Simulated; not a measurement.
# As4Pa2, a composed functional: a self-consistent calculation at fixed positions

Program: an electronic-structure code (development build), plane waves with its own PAW datasets. The cell is disordered. It was generated, and needn't be a real material.

## Input

Lengths are in Å, energies in eV and positions fractional. Keys for the starting density, mixing and convergence are left out.

```yaml
crystal:
  lattice:
    - [6.022345, -0.872574, -0.19595]
    - [-0.261127, 4.741141, -0.677789]
    - [0.850426, -0.458026, 5.195274]
  atoms:
    - { symbol: As, position: [0.270299, 0.653595, 0.16976] }
    - { symbol: As, position: [0.090869, 0.039449, 0.990328] }
    - { symbol: As, position: [0.00696, 0.916103, 0.517622] }
    - { symbol: As, position: [0.354749, 0.223676, 0.344764] }
    - { symbol: Pa, position: [0.503052, 0.825835, 0.668746] }
    - { symbol: Pa, position: [0.778403, 0.477698, 0.044582] }
kpoints:
  mp_grid: { grid: [3, 4, 4], shift: [0.5, 0.5, 0.5] }
magnetization:
  spin_polarized: false
scf:
  occupations: { method: fermi_dirac, width: 0.0641 }
  lower_state_search: "off"
hamiltonian:
  pseudopotentials: { kind: paw }
  xc: { exchange: { slater: 0.36, rpbe: 0.64 }, correlation: lyp }
basis:
  ecutwfc: 420
```

## Result

- Free energy: -46202.9507 eV per cell, -7700.4918 eV per atom (its zero depends on the PAW datasets)
- Energy extrapolated to zero smearing: -46202.8602 eV per cell
- Valence electrons: 86
- k-points at the start of the run: 24
- Spin: not polarised

Electrons near each atom are the smooth valence density's integral over a sphere (radii in Å: As 1.40, Pa 1.40). The spheres may overlap, only waves up to 11 Å⁻¹ are summed, and the values aren't ionic charges.

| Atom | Electrons |
|---|---|
| As 1 | 14.26 |
| As 2 | 14.24 |
| As 3 | 14.17 |
| As 4 | 14.29 |
| Pa 5 | 9.70 |
| Pa 6 | 9.67 |

Long-wave Fourier components of the smooth valence density, as its integral over the cell times exp(-iG·r), in electrons:

| h k l | d, Å | Re | Im |
|---|---|---|---|
| 1 0 0 | 5.946 | 6.66 | -21.8 |
| 0 0 1 | 5.113 | 3.22 | -14.4 |
| 0 1 0 | 4.601 | 13.4 | 7.25 |
| 1 0 1 | 4.084 | -9.46 | 3.01 |
| 1 -1 0 | 3.968 | 15.0 | -11.1 |
| 0 1 -1 | 3.851 | -3.79 | -12.0 |
| 1 0 -1 | 3.698 | 20.8 | -2.98 |
| 1 -1 1 | 3.601 | -13.4 | 3.19 |
| 1 1 0 | 3.380 | 14.1 | -3.36 |
| 0 1 1 | 3.107 | -13.8 | 8.05 |
| 2 0 0 | 2.973 | 2.31 | 3.75 |
| 1 1 -1 | 2.958 | -1.97 | -13.8 |
| 1 -1 -1 | 2.812 | -2.65 | 2.51 |
| 2 -1 0 | 2.708 | 16.3 | -12.6 |

This state isn't known to be the ground state.
